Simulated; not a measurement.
# LuBi2O4Br, PBE: a self-consistent calculation at fixed positions

Program: an electronic-structure code (development build), plane waves with its own PAW datasets. The cell is disordered. It was generated, and needn't be a real material.

## Input

Lengths are in Å, energies in eV and positions fractional. Keys for the starting density, mixing and convergence are left out.

```yaml
crystal:
  lattice:
    - [5.645808, 0.749631, -1.220258]
    - [0.266074, 4.853246, 0.959205]
    - [-0.528447, -0.093089, 5.433132]
  atoms:
    - { symbol: Lu, position: [0.597721, 0.186266, 0.746805] }
    - { symbol: Bi, position: [0.950241, 0.171813, 0.354145] }
    - { symbol: Bi, position: [0.197265, 0.924889, 0.982327] }
    - { symbol: O, position: [0.638575, 0.645502, 0.072258] }
    - { symbol: O, position: [0.251699, 0.45317, 0.264596] }
    - { symbol: O, position: [0.49978, 0.179424, 0.220729] }
    - { symbol: O, position: [0.352521, 0.83775, 0.470215] }
    - { symbol: Br, position: [0.020048, 0.503618, 0.737467] }
kpoints:
  mp_grid: { grid: [4, 4, 4], shift: [0.0, 0.0, 0.0] }
magnetization:
  spin_polarized: false
scf:
  occupations: { method: cold, width: 0.0246 }
  lower_state_search: "off"
hamiltonian:
  pseudopotentials: { kind: paw }
  xc: pbe
basis:
  ecutwfc: 420
```

## Result

- Free energy: -44570.6808 eV per cell, -5571.3351 eV per atom (its zero depends on the PAW datasets)
- Energy extrapolated to zero smearing: -44570.6805 eV per cell
- Valence electrons: 86
- k-points at the start of the run: 36
- Spin: not polarised

Electrons near each atom are the smooth valence density's integral over a sphere (radii in Å: Lu 1.40, Bi 1.40, O 0.95, Br 1.40). The spheres may overlap, only waves up to 11 Å⁻¹ are summed, and the values aren't ionic charges.

| Atom | Electrons |
|---|---|
| Lu 1 | 22.53 |
| Bi 2 | 12.68 |
| Bi 3 | 12.68 |
| O 4 | 5.37 |
| O 5 | 5.38 |
| O 6 | 5.39 |
| O 7 | 5.42 |
| Br 8 | 6.17 |

Long-wave Fourier components of the smooth valence density, as its integral over the cell times exp(-iG·r), in electrons:

| h k l | d, Å | Re | Im |
|---|---|---|---|
| 1 0 0 | 5.434 | -9.74 | -1.45 |
| 0 0 1 | 5.066 | 3.67 | 4.15 |
| 0 1 0 | 4.781 | 15.1 | -21.2 |
| 1 0 -1 | 4.545 | 7.93 | 8.51 |
| 1 1 0 | 4.014 | 11.6 | 5.29 |
| 0 1 1 | 3.950 | 8.52 | 13.0 |
| 1 -1 -1 | 3.350 | -10.5 | 5.72 |
| 1 -1 0 | 3.276 | -18.7 | -8.15 |
| 1 1 -1 | 3.241 | 15.8 | -1.92 |
| 1 0 1 | 3.207 | -13.3 | -13.1 |
| 0 1 -1 | 3.142 | -6.03 | 2.45 |
| 1 1 1 | 3.059 | -15.8 | -1.90 |
| 2 0 -1 | 2.822 | -26.9 | -17.8 |
| 2 0 0 | 2.717 | 6.10 | -16.0 |

This state isn't known to be the ground state.
